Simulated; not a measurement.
# Mo4B4, PBE0: a self-consistent calculation at fixed positions

Program: an electronic-structure code (development build), plane waves with its own PAW datasets. The cell is a known structure type with other elements put in, at an estimated volume. It was generated, and needn't be a real material.

## Input

Lengths are in Å, energies in eV and positions fractional. Keys for the starting density, mixing and convergence are left out.

```yaml
crystal:
  lattice:
    - [0.0, 3.109787, 0.0]
    - [3.109787, 0.0, 0.0]
    - [1.554893, 1.554893, -8.450834]
  atoms:
    - { symbol: Mo, position: [0.197, 0.197, 0.606] }
    - { symbol: Mo, position: [0.947, 0.447, 0.106] }
    - { symbol: Mo, position: [0.553, 0.053, 0.894] }
    - { symbol: Mo, position: [0.803, 0.803, 0.394] }
    - { symbol: B, position: [0.352, 0.352, 0.296] }
    - { symbol: B, position: [0.102, 0.602, 0.796] }
    - { symbol: B, position: [0.398, 0.898, 0.204] }
    - { symbol: B, position: [0.648, 0.648, 0.704] }
kpoints:
  mp_grid: { grid: [4, 4, 1], shift: [0, 0, 0] }
magnetization:
  spin_polarized: false
scf:
  occupations: { method: fermi_dirac }
hamiltonian:
  pseudopotentials: { kind: paw }
  xc: pbe0
basis:
  ecutwfc: 420
```

## Result

The hybrid ran on the mesh above. Its free energy and density were then corrected to a 6×6×2 mesh, by adding the change that a PBE run showed between the two meshes.

- Free energy: -20458.3583 eV per cell, -2557.2948 eV per atom (its zero depends on the PAW datasets)
- Valence electrons: 68
- k-points at the start of the run: 7
- Spin: not polarised

Electrons near each atom are the smooth valence density's integral over a sphere (radii in Å: Mo 1.40, B 1.15). The spheres may overlap, only waves up to 11 Å⁻¹ are summed, and the values aren't ionic charges.

| Atom | Electrons |
|---|---|
| Mo 1 | 13.05 |
| Mo 2 | 13.05 |
| Mo 3 | 13.05 |
| Mo 4 | 13.05 |
| B 5 | 3.50 |
| B 6 | 3.50 |
| B 7 | 3.50 |
| B 8 | 3.50 |

Long-wave Fourier components of the smooth valence density, as its integral over the cell times exp(-iG·r), in electrons:

| h k l | d, Å | Re | Im |
|---|---|---|---|
| 0 0 2 | 4.225 | 2.77 | 0.00 |
| 0 1 0 | 3.058 | 3.43 | -3.43 |
| 1 0 0 | 3.058 | 3.43 | 3.43 |
| 0 1 1 | 3.058 | 3.43 | 3.43 |
| 1 0 1 | 3.058 | 3.43 | -3.43 |
| 0 1 2 | 2.723 | -9.35 | 9.35 |
| 0 1 -1 | 2.723 | -9.35 | -9.35 |
| 1 0 2 | 2.723 | -9.35 | -9.35 |
| 1 0 -1 | 2.723 | -9.35 | 9.35 |
| 0 1 3 | 2.289 | 10.9 | 10.9 |
| 0 1 -2 | 2.289 | 10.9 | -10.9 |
| 1 0 3 | 2.289 | 10.9 | -10.9 |
| 1 0 -2 | 2.289 | 10.9 | 10.9 |
| 1 1 0 | 2.128 | -15.7 | 0.00 |

This state isn't known to be the ground state.
